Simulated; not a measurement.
# Rb2Br6Ti, r2SCAN: a self-consistent calculation at fixed positions

Program: an electronic-structure code (development build), plane waves with its own PAW datasets. The cell is a slab in vacuum. It was generated, and needn't be a real material.

## Input

Lengths are in Å, energies in eV and positions fractional. Keys for the starting density, mixing and convergence are left out.

```yaml
crystal:
  lattice:
    - [7.578221, 0.0, 0.0]
    - [-0.068029, 7.298333, 0.0]
    - [0.0, 0.0, 19.95465781]
  atoms:
    - { symbol: Rb, position: [0.154931, 0.378515, 0.43518477] }
    - { symbol: Rb, position: [0.61844, 0.891882, 0.44215096] }
    - { symbol: Br, position: [0.894361, 0.594116, 0.57275723] }
    - { symbol: Br, position: [0.397502, 0.605556, 0.57403429] }
    - { symbol: Br, position: [0.393264, 0.134451, 0.56715747] }
    - { symbol: Br, position: [0.888022, 0.132853, 0.5584955] }
    - { symbol: Br, position: [0.112377, 0.852822, 0.42596571] }
    - { symbol: Br, position: [0.622622, 0.365065, 0.42821138] }
    - { symbol: Ti, position: [0.654237, 0.320108, 0.56104025] }
kpoints:
  mp_grid: { grid: [3, 3, 1], shift: [0.5, 0.0, 0.0] }
magnetization:
  spin_polarized: false
scf:
  occupations: { method: cold, width: 0.1166 }
  lower_state_search: "off"
hamiltonian:
  pseudopotentials: { kind: paw }
  xc: r2scan
efield:
  axis: 3
  dipole_correction: true
basis:
  ecutwfc: 500
```

## Result

- Free energy: -25830.0136 eV per cell, -2870.0015 eV per atom (its zero depends on the PAW datasets)
- Energy extrapolated to zero smearing: -25830.0136 eV per cell
- Valence electrons: 72
- k-points at the start of the run: 5
- Spin: not polarised

Electrons near each atom are the smooth valence density's integral over a sphere (radii in Å: Rb 1.40, Br 1.40, Ti 1.40). The spheres may overlap, only waves up to 11 Å⁻¹ are summed, and the values aren't ionic charges.

| Atom | Electrons |
|---|---|
| Rb 1 | 7.44 |
| Rb 2 | 7.44 |
| Br 3 | 6.02 |
| Br 4 | 6.02 |
| Br 5 | 6.10 |
| Br 6 | 6.16 |
| Br 7 | 6.05 |
| Br 8 | 6.07 |
| Ti 9 | 10.74 |

Long-wave Fourier components of the smooth valence density, as its integral over the cell times exp(-iG·r), in electrons:

| h k l | d, Å | Re | Im |
|---|---|---|---|
| 0 0 1 | 19.955 | -64.5 | 3.22 |
| 0 0 2 | 9.977 | 44.8 | -5.65 |
| 1 0 0 | 7.578 | -7.15 | 7.96 |
| 0 1 0 | 7.298 | -6.25 | -11.2 |
| 1 0 1 | 7.084 | 2.89 | -10.1 |
| 1 0 -1 | 7.084 | 10.3 | -4.94 |
| 0 1 1 | 6.854 | 8.96 | 7.53 |
| 0 1 -1 | 6.854 | 1.79 | 13.4 |
| 0 0 3 | 6.652 | -19.2 | 6.79 |
| 1 0 2 | 6.035 | 1.59 | 10.7 |
| 1 0 -2 | 6.035 | -11.6 | 1.88 |
| 0 1 2 | 5.891 | -9.67 | -3.39 |
| 0 1 -2 | 5.891 | 3.49 | -13.2 |
| 1 -1 0 | 5.281 | -5.72 | -5.97 |

This state isn't known to be the ground state.
